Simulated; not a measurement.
# Bi4Br4S4, PBE: a self-consistent calculation at fixed positions

Program: an electronic-structure code (development build), plane waves with its own PAW datasets. The cell is a known structure type with other elements put in, then strained and with its atoms displaced. It was generated, and needn't be a real material.

## Input

Lengths are in Å, energies in eV and positions fractional. Keys for the starting density, mixing and convergence are left out.

```yaml
crystal:
  lattice:
    - [8.123287, 0.078678, -0.013604]
    - [0.094395, 9.748917, -0.023705]
    - [-0.006657, -0.009669, 3.943217]
  atoms:
    - { symbol: Bi, position: [0.135536, 0.130666, 0.266648] }
    - { symbol: Bi, position: [0.85307, 0.862431, 0.756271] }
    - { symbol: Bi, position: [0.609113, 0.372011, 0.238643] }
    - { symbol: Bi, position: [0.37304, 0.615202, 0.73113] }
    - { symbol: Br, position: [0.462644, 0.820879, 0.257432] }
    - { symbol: Br, position: [0.511736, 0.17134, 0.768448] }
    - { symbol: Br, position: [0.985939, 0.677237, 0.229971] }
    - { symbol: Br, position: [0.019611, 0.306867, 0.722549] }
    - { symbol: S, position: [0.825924, 0.044491, 0.286234] }
    - { symbol: S, position: [0.171627, 0.943261, 0.752529] }
    - { symbol: S, position: [0.313626, 0.471538, 0.261355] }
    - { symbol: S, position: [0.685384, 0.541494, 0.761977] }
kpoints:
  mp_grid: { grid: [3, 2, 5], shift: [0.0, 0.0, 0.0] }
magnetization:
  spin_polarized: false
scf:
  occupations: { method: methfessel_paxton, width: 0.1208 }
  lower_state_search: "off"
hamiltonian:
  pseudopotentials: { kind: paw }
  xc: pbe
basis:
  ecutwfc: 420
```

## Result

- Free energy: -64331.2765 eV per cell, -5360.9397 eV per atom (its zero depends on the PAW datasets)
- Energy extrapolated to zero smearing: -64331.2765 eV per cell
- Valence electrons: 112
- k-points at the start of the run: 16
- Spin: not polarised

Electrons near each atom are the smooth valence density's integral over a sphere (radii in Å: Bi 1.40, Br 1.40, S 1.32). The spheres may overlap, only waves up to 11 Å⁻¹ are summed, and the values aren't ionic charges.

| Atom | Electrons |
|---|---|
| Bi 1 | 12.72 |
| Bi 2 | 12.68 |
| Bi 3 | 12.74 |
| Bi 4 | 12.85 |
| Br 5 | 6.08 |
| Br 6 | 6.08 |
| Br 7 | 6.10 |
| Br 8 | 6.15 |
| S 9 | 5.32 |
| S 10 | 5.28 |
| S 11 | 5.52 |
| S 12 | 5.33 |

Long-wave Fourier components of the smooth valence density, as its integral over the cell times exp(-iG·r), in electrons:

| h k l | d, Å | Re | Im |
|---|---|---|---|
| 0 1 0 | 9.748 | -1.03 | 0.38 |
| 1 0 0 | 8.122 | -1.89 | -1.69 |
| 1 1 0 | 6.300 | 20.8 | 1.83 |
| 1 -1 0 | 6.181 | 23.8 | 0.42 |
| 0 2 0 | 4.874 | 0.60 | -1.13 |
| 1 2 0 | 4.215 | -23.4 | -2.37 |
| 1 -2 0 | 4.144 | 17.8 | 0.10 |
| 2 0 0 | 4.061 | 4.68 | 0.80 |
| 0 0 1 | 3.943 | -1.78 | 0.02 |
| 2 1 0 | 3.775 | -30.3 | -3.88 |
| 2 -1 0 | 3.723 | 25.2 | 2.53 |
| 0 1 -1 | 3.662 | 15.9 | 0.83 |
| 0 1 1 | 3.649 | -17.1 | 0.49 |
| 1 0 -1 | 3.552 | 1.57 | 1.89 |

This state isn't known to be the ground state.
